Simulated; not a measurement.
# Ti2N2Br2, PBE +U: a self-consistent calculation at fixed positions

Program: an electronic-structure code (development build), plane waves with its own PAW datasets. The cell matches entry 1537489 of the Crystallography Open Database, at 1.048 times its volume per atom.

## Input

Lengths are in Å, energies in eV and positions fractional. Keys for the starting density, mixing and convergence are left out.

```yaml
crystal:
  lattice:
    - [3.988534, 0.0, 0.0]
    - [0.0, 3.401477, 0.0]
    - [0.0, 0.0, 8.462559]
  atoms:
    - { symbol: Ti, position: [0.0, 0.5, 0.08], spin: 1, spin_axis: [-0.9269, -0.37529, -0.00272] }
    - { symbol: Ti, position: [0.5, 0.0, 0.92], spin: 1, spin_axis: [-0.28105, 0.926, -0.25205] }
    - { symbol: "N", position: [0.0, 0.0, 0.95] }
    - { symbol: "N", position: [0.5, 0.5, 0.05] }
    - { symbol: Br, position: [0.0, 0.0, 0.33] }
    - { symbol: Br, position: [0.5, 0.5, 0.67] }
kpoints:
  mp_grid: { grid: [5, 5, 2], shift: [0.5, 0.5, 0.0] }
magnetization:
  noncollinear: true
  spin_orbit: false
scf:
  occupations: { method: fermi_dirac }
hamiltonian:
  pseudopotentials: { kind: paw }
  xc: pbe
  hubbard:
    projectors: all-electron-ortho-atomic
    sites: [{ species: Ti, l: d, u_eff: 6.73 }]
basis:
  ecutwfc: 420
```

## Result

- Free energy: -11330.1159 eV per cell, -1888.3526 eV per atom (its zero depends on the PAW datasets)
- Energy extrapolated to zero smearing: -11330.1158 eV per cell
- Valence electrons: 48
- k-points at the start of the run: 50
- Spin: spinor wavefunctions, with every site's spin moment under 0.01 μB

Electrons near each atom are the smooth valence density's integral over a sphere (radii in Å: Ti 1.40, N 1.02, Br 1.40). The spheres may overlap, only waves up to 11 Å⁻¹ are summed, and the values aren't ionic charges.

| Atom | Electrons |
|---|---|
| Ti 1 | 11.33 |
| Ti 2 | 11.33 |
| N 3 | 5.07 |
| N 4 | 5.07 |
| Br 5 | 6.08 |
| Br 6 | 6.08 |

Eigenvalues of the Hubbard occupation matrices (spin and orbital together):

- Ti 1 3d: 0.13 0.13 0.14 0.14 0.15 0.15 0.32 0.32 0.38 0.38
- Ti 2 3d: 0.13 0.13 0.14 0.14 0.15 0.15 0.32 0.32 0.38 0.38

Long-wave Fourier components of the smooth valence density, as its integral over the cell times exp(-iG·r), in electrons:

| h k l | d, Å | Re | Im |
|---|---|---|---|
| 0 0 1 | 8.463 | 22.2 | 0.00 |
| 0 0 2 | 4.231 | 11.4 | 0.00 |
| 1 0 1 | 3.608 | 0.00 | -11.9 |
| 1 0 -1 | 3.608 | 0.00 | 11.9 |
| 0 1 1 | 3.156 | 0.00 | 3.77 |
| 0 1 -1 | 3.156 | 0.00 | -3.77 |
| 1 0 2 | 2.902 | 0.00 | -3.28 |
| 1 0 -2 | 2.902 | 0.00 | 3.28 |
| 0 0 3 | 2.821 | 10.0 | 0.00 |
| 0 1 2 | 2.651 | 0.00 | 18.2 |
| 0 1 -2 | 2.651 | 0.00 | -18.2 |
| 1 1 0 | 2.588 | -2.22 | 0.00 |
| 1 -1 0 | 2.588 | -2.22 | 0.00 |
| 1 1 1 | 2.475 | -6.64 | 0.00 |

This state isn't known to be the ground state.
